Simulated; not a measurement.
# MgFe2O2H4, PBE +U: a self-consistent calculation at fixed positions

Program: an electronic-structure code (development build), plane waves with its own PAW datasets. The cell is a known structure type with other elements put in, at an estimated volume. It was generated, and needn't be a real material.

## Input

Lengths are in Å, energies in eV and positions fractional. Keys for the starting density, mixing and convergence are left out.

```yaml
crystal:
  lattice:
    - [3.36101087, 3.87942251, 0.0]
    - [3.36101087, -3.87942251, 0.0]
    - [0.49288224, 0.0, -3.26674899]
  atoms:
    - { symbol: Mg, position: [0.0, 0.0, 0.0] }
    - { symbol: Fe, position: [0.23723, 0.23723, 0.4412], spin: 5.2 }
    - { symbol: Fe, position: [0.76277, 0.76277, 0.5588], spin: -5.2 }
    - { symbol: O, position: [0.2342, 0.7658, 0.0] }
    - { symbol: O, position: [0.7658, 0.2342, 0.0] }
    - { symbol: H, position: [0.40955, 0.80195, 0.977] }
    - { symbol: H, position: [0.19805, 0.59045, 0.023] }
    - { symbol: H, position: [0.59045, 0.19805, 0.023] }
    - { symbol: H, position: [0.80195, 0.40955, 0.977] }
kpoints:
  mp_grid: { grid: [4, 4, 6], shift: [0.5, 0.5, 0.0] }
magnetization:
  spin_polarized: true
scf:
  occupations: { method: fermi_dirac, width: 0.1464 }
hamiltonian:
  pseudopotentials: { kind: paw }
  xc: pbe
  hubbard:
    projectors: all-electron-ortho-atomic
    sites:
      - { species: Fe, l: d, u_eff: 2.78 }
      - { species: O, l: p, u_eff: 0.0 }
    v: [{ species: [Fe, O], l: [d, p], v: 0.5, r_cut: 3.473 }]
basis:
  ecutwfc: 420
```

## Result

- Free energy: -12071.3906 eV per cell, -1341.2656 eV per atom (its zero depends on the PAW datasets)
- Energy extrapolated to zero smearing: -12071.3543 eV per cell
- Valence electrons: 58
- k-points at the start of the run: 48 (the crystal's symmetry wasn't imposed)
- Spin: collinear
- Total spin moment of the cell: about 0.0 μB

Electrons near each atom are the smooth valence density's integral over a sphere (radii in Å: Mg 1.40, Fe 1.40, O 0.95, H 0.66). The spheres may overlap, only waves up to 11 Å⁻¹ are summed, and the values aren't ionic charges. The spin moments are the program's own, from other spheres that don't overlap.

| Atom | Electrons | Spin moment, μB |
|---|---|---|
| Mg 1 | 10.71 | 0.00 |
| Fe 2 | 15.34 | 2.60 |
| Fe 3 | 15.34 | -2.60 |
| O 4 | 6.23 | 0.00 |
| O 5 | 6.23 | 0.00 |
| H 6 | 1.30 | 0.00 |
| H 7 | 1.30 | 0.00 |
| H 8 | 1.30 | 0.00 |
| H 9 | 1.30 | 0.00 |

Long-wave Fourier components of the smooth valence density, as its integral over the cell times exp(-iG·r), in electrons:

| h k l | d, Å | Re | Im |
|---|---|---|---|
| 0 1 0 | 5.048 | 11.2 | 0.00 |
| 1 0 0 | 5.048 | 11.2 | 0.00 |
| 1 -1 0 | 3.879 | 22.0 | 0.00 |
| 1 1 0 | 3.323 | -6.30 | 0.00 |
| 0 0 1 | 3.267 | -3.22 | 0.00 |
| 0 1 1 | 2.896 | -2.53 | 0.00 |
| 1 0 1 | 2.896 | -2.48 | 0.00 |
| 0 1 -1 | 2.611 | 12.9 | 0.00 |
| 1 0 -1 | 2.611 | 13.0 | 0.00 |
| 1 1 1 | 2.526 | 32.7 | 0.00 |
| 0 2 0 | 2.524 | -22.1 | 0.00 |
| 2 0 0 | 2.524 | -22.0 | 0.00 |
| 1 -1 1 | 2.499 | -21.4 | 0.00 |
| 1 -1 -1 | 2.499 | -21.6 | 0.00 |

This state isn't known to be the ground state.
